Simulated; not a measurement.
# Tl4C4, PBE: a self-consistent calculation at fixed positions

Program: an electronic-structure code (development build), plane waves with its own PAW datasets. The cell is strained, with displaced atoms. It was generated, and needn't be a real material.

## Input

Lengths are in Å, energies in eV and positions fractional. Keys for the starting density, mixing and convergence are left out.

```yaml
crystal:
  lattice:
    - [4.150889, 0.011834, -4.06076]
    - [-0.04725, 8.165149, -0.070917]
    - [4.054731, -0.059084, 3.964603]
  atoms:
    - { symbol: Tl, position: [0.988305, 0.988103, 0.017081] }
    - { symbol: Tl, position: [0.974308, 0.514289, 0.032201] }
    - { symbol: Tl, position: [0.538364, 0.006551, 0.477213] }
    - { symbol: Tl, position: [0.499275, 0.462411, 0.433326] }
    - { symbol: C, position: [0.999445, 0.23047, 0.528579] }
    - { symbol: C, position: [0.987312, 0.736877, 0.517783] }
    - { symbol: C, position: [0.518259, 0.242765, 0.982094] }
    - { symbol: C, position: [0.50716, 0.744235, 0.955657] }
kpoints:
  mp_grid: { grid: [3, 3, 3], shift: [0.0, 0.0, 0.0] }
magnetization:
  spin_polarized: false
scf:
  occupations: { method: fermi_dirac }
  lower_state_search: "off"
hamiltonian:
  pseudopotentials: { kind: paw }
  xc: pbe
basis:
  ecutwfc: 420
```

## Result

- Free energy: -46753.6302 eV per cell, -5844.2038 eV per atom (its zero depends on the PAW datasets)
- Energy extrapolated to zero smearing: -46753.4153 eV per cell
- Valence electrons: 68
- k-points at the start of the run: 14
- Spin: not polarised

Electrons near each atom are the smooth valence density's integral over a sphere (radii in Å: Tl 1.40, C 1.06). The spheres may overlap, only waves up to 11 Å⁻¹ are summed, and the values aren't ionic charges.

| Atom | Electrons |
|---|---|
| Tl 1 | 11.07 |
| Tl 2 | 11.07 |
| Tl 3 | 11.07 |
| Tl 4 | 11.08 |
| C 5 | 2.93 |
| C 6 | 2.93 |
| C 7 | 2.94 |
| C 8 | 2.92 |

Long-wave Fourier components of the smooth valence density, as its integral over the cell times exp(-iG·r), in electrons:

| h k l | d, Å | Re | Im |
|---|---|---|---|
| 0 1 0 | 8.164 | 0.52 | -1.28 |
| 1 0 0 | 5.805 | 0.15 | 5.82 |
| 0 0 1 | 5.669 | 0.66 | -6.68 |
| 1 1 0 | 4.741 | 0.10 | 5.75 |
| 1 -1 0 | 4.721 | 0.36 | -2.72 |
| 0 1 -1 | 4.702 | 0.12 | 0.51 |
| 0 1 1 | 4.612 | -1.93 | 7.18 |
| 1 0 1 | 4.102 | 23.4 | 2.06 |
| 0 2 0 | 4.082 | 23.0 | 1.41 |
| 1 0 -1 | 4.011 | 22.0 | -1.64 |
| 1 -1 1 | 3.683 | -1.05 | -3.28 |
| 1 1 1 | 3.648 | 2.59 | -4.66 |
| 1 1 -1 | 3.626 | -0.91 | -2.02 |
| 1 -1 -1 | 3.575 | 2.05 | -0.61 |

This state isn't known to be the ground state.
